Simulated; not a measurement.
# Mn4Er2, PBE: a self-consistent calculation at fixed positions

Program: an electronic-structure code (development build), plane waves with its own PAW datasets. The cell is a known structure type with other elements put in, then strained and with its atoms displaced. It was generated, and needn't be a real material.

## Input

Lengths are in Å, energies in eV and positions fractional. Keys for the starting density, mixing and convergence are left out.

```yaml
crystal:
  lattice:
    - [-0.019387, 3.938371, 3.809317]
    - [3.696566, 0.001431, 3.7885]
    - [3.728405, 3.949393, -0.030409]
  atoms:
    - { symbol: Mn, position: [0.609723, 0.645162, 0.608229] }
    - { symbol: Mn, position: [0.125166, 0.632864, 0.626056] }
    - { symbol: Mn, position: [0.616501, 0.605648, 0.130122] }
    - { symbol: Mn, position: [0.669716, 0.10142, 0.64191] }
    - { symbol: Er, position: [0.018659, 0.018746, 0.98481] }
    - { symbol: Er, position: [0.241128, 0.221229, 0.260992] }
kpoints:
  mp_grid: { grid: [4, 4, 4], shift: [0.5, 0.0, 0.5] }
magnetization:
  spin_polarized: false
scf:
  occupations: { method: fermi_dirac }
  lower_state_search: "off"
hamiltonian:
  pseudopotentials: { kind: paw }
  xc: pbe
basis:
  ecutwfc: 420
```

## Result

- Free energy: -39764.5311 eV per cell, -6627.4219 eV per atom (its zero depends on the PAW datasets)
- Energy extrapolated to zero smearing: -39763.8759 eV per cell
- Valence electrons: 104
- k-points at the start of the run: 32
- Spin: not polarised

Electrons near each atom are the smooth valence density's integral over a sphere (radii in Å: Mn 1.40, Er 1.40). The spheres may overlap, only waves up to 11 Å⁻¹ are summed, and the values aren't ionic charges.

| Atom | Electrons |
|---|---|
| Mn 1 | 14.34 |
| Mn 2 | 14.39 |
| Mn 3 | 14.34 |
| Mn 4 | 14.39 |
| Er 5 | 20.05 |
| Er 6 | 20.06 |

Long-wave Fourier components of the smooth valence density, as its integral over the cell times exp(-iG·r), in electrons:

| h k l | d, Å | Re | Im |
|---|---|---|---|
| 0 0 1 | 4.444 | -1.42 | 1.41 |
| 1 0 0 | 4.427 | 2.41 | -1.33 |
| 1 1 1 | 4.395 | -4.81 | -0.36 |
| 0 1 0 | 4.393 | 4.91 | -0.05 |
| 1 0 1 | 3.943 | -2.31 | 0.99 |
| 1 1 0 | 3.814 | 3.89 | -7.71 |
| 0 1 1 | 3.722 | -2.36 | -2.24 |
| 0 1 -1 | 2.745 | 26.7 | -6.16 |
| 2 1 1 | 2.738 | 25.2 | -4.51 |
| 1 1 2 | 2.711 | 26.6 | -5.96 |
| 1 -1 0 | 2.702 | 27.5 | 3.37 |
| 1 0 -1 | 2.682 | 26.3 | -3.81 |
| 1 2 1 | 2.646 | 25.0 | 3.91 |
| 1 0 2 | 2.364 | 25.4 | 23.2 |

This state isn't known to be the ground state.
